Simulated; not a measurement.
# Se2Na2Hg2, r2SCAN: a self-consistent calculation at fixed positions

Program: an electronic-structure code (development build), plane waves with its own PAW datasets. The cell is a known structure type with other elements put in, then strained and with its atoms displaced. It was generated, and needn't be a real material.

## Input

Lengths are in Å, energies in eV and positions fractional. Keys for the starting density, mixing and convergence are left out.

```yaml
crystal:
  lattice:
    - [4.347222, 0.027945, 0.013576]
    - [0.027945, 4.329332, 0.047838]
    - [0.022583, 0.079574, 7.411835]
  atoms:
    - { symbol: Se, position: [0.229456, 0.200454, 0.717602] }
    - { symbol: Se, position: [0.742244, 0.731565, 0.286203] }
    - { symbol: Na, position: [0.287596, 0.222774, 0.151095] }
    - { symbol: Na, position: [0.781716, 0.719636, 0.817394] }
    - { symbol: Hg, position: [0.733289, 0.215451, 0.499578] }
    - { symbol: Hg, position: [0.250951, 0.761221, 0.481935] }
kpoints:
  mp_grid: { grid: [4, 4, 3], shift: [0.5, 0.0, 0.5] }
magnetization:
  spin_polarized: false
scf:
  occupations: { method: fermi_dirac, width: 0.0356 }
  lower_state_search: "off"
hamiltonian:
  pseudopotentials: { kind: paw }
  xc: r2scan
basis:
  ecutwfc: 500
```

## Result

- Free energy: -41590.0581 eV per cell, -6931.6763 eV per atom (its zero depends on the PAW datasets)
- Energy extrapolated to zero smearing: -41590.0518 eV per cell
- Valence electrons: 90
- k-points at the start of the run: 24
- Spin: not polarised

Electrons near each atom are the smooth valence density's integral over a sphere (radii in Å: Se 1.40, Na 1.40, Hg 1.40). The spheres may overlap, only waves up to 11 Å⁻¹ are summed, and the values aren't ionic charges.

| Atom | Electrons |
|---|---|
| Se 1 | 15.11 |
| Se 2 | 15.16 |
| Na 3 | 8.21 |
| Na 4 | 8.22 |
| Hg 5 | 18.76 |
| Hg 6 | 18.80 |

Long-wave Fourier components of the smooth valence density, as its integral over the cell times exp(-iG·r), in electrons:

| h k l | d, Å | Re | Im |
|---|---|---|---|
| 0 0 1 | 7.410 | -34.6 | -1.21 |
| 1 0 0 | 4.347 | -0.95 | 0.05 |
| 0 1 0 | 4.328 | 6.85 | 0.84 |
| 0 1 1 | 3.773 | 8.55 | 0.93 |
| 1 0 1 | 3.759 | 11.5 | 3.36 |
| 1 0 -1 | 3.740 | -9.34 | -6.35 |
| 0 0 2 | 3.705 | -0.86 | 2.45 |
| 0 1 -1 | 3.703 | -17.2 | -4.54 |
| 1 1 0 | 3.087 | -9.44 | -2.95 |
| 1 -1 0 | 3.048 | 8.82 | -7.32 |
| 1 1 1 | 2.870 | -22.7 | -2.60 |
| 0 1 2 | 2.845 | -20.0 | -5.96 |
| 1 1 -1 | 2.830 | -28.2 | -0.10 |
| 1 -1 -1 | 2.830 | 23.9 | -4.45 |

This state isn't known to be the ground state.
